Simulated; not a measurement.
# CoCl2, r2SCAN0: a self-consistent calculation at fixed positions

Program: an electronic-structure code (development build), plane waves with its own PAW datasets. The cell is strained, with displaced atoms. It was generated, and needn't be a real material.

## Input

Lengths are in Å, energies in eV and positions fractional. Keys for the starting density, mixing and convergence are left out.

```yaml
crystal:
  lattice:
    - [3.482132, -0.020138, 0.018308]
    - [-1.758506, 3.053233, 0.068399]
    - [-1.717063, 1.170294, 5.795779]
  atoms:
    - { symbol: Co, position: [0.96619, 0.013079, 0.995227], spin: 3.0 }
    - { symbol: Cl, position: [0.54237, 0.387649, 0.71899], spin: 0.0 }
    - { symbol: Cl, position: [0.368688, 0.574849, 0.242042], spin: 0.0 }
kpoints:
  mp_grid: { grid: [4, 4, 2], shift: [0, 0, 0] }
magnetization:
  spin_polarized: true
scf:
  occupations: { method: methfessel_paxton, width: 0.0277 }
hamiltonian:
  pseudopotentials: { kind: paw }
  xc: r2scan0
basis:
  ecutwfc: 500
```

## Result

The hybrid ran on the mesh above. Its free energy and density were then corrected to a 6×6×3 mesh, by adding the change that an r2SCAN run showed between the two meshes.

- Free energy: -7299.4494 eV per cell, -2433.1498 eV per atom (its zero depends on the PAW datasets)
- Valence electrons: 31
- k-points at the start of the run: 20
- Spin: collinear
- Total spin moment of the cell: about 3.0 μB

Electrons near each atom are the smooth valence density's integral over a sphere (radii in Å: Co 1.39, Cl 1.28). The spheres may overlap, only waves up to 11 Å⁻¹ are summed, and the values aren't ionic charges. The spin moments are the program's own, from other spheres that don't overlap.

| Atom | Electrons | Spin moment, μB |
|---|---|---|
| Co 1 | 15.87 | 2.73 |
| Cl 2 | 6.27 | 0.09 |
| Cl 3 | 6.31 | 0.10 |

Long-wave Fourier components of the smooth valence density, as its integral over the cell times exp(-iG·r), in electrons:

| h k l | d, Å | Re | Im |
|---|---|---|---|
| 0 0 1 | 5.773 | 14.4 | 0.40 |
| 1 -1 -1 | 3.000 | 5.38 | 3.00 |
| 1 0 0 | 2.979 | 6.36 | 0.96 |
| 0 1 0 | 2.969 | 6.60 | -1.70 |
| 0 1 1 | 2.915 | 16.2 | 0.33 |
| 0 0 2 | 2.887 | 5.76 | -0.90 |
| 1 -1 0 | 2.852 | 14.2 | 3.94 |
| 1 0 -1 | 2.810 | 15.4 | 2.74 |
| 1 0 1 | 2.510 | 8.71 | 1.74 |
| 1 -1 -2 | 2.505 | 9.38 | 2.78 |
| 0 1 -1 | 2.431 | 8.51 | -1.25 |
| 0 1 2 | 2.345 | 14.0 | 0.93 |
| 1 -1 1 | 2.266 | 13.4 | 4.37 |
| 1 0 -2 | 2.233 | 13.4 | 1.70 |

This state isn't known to be the ground state.
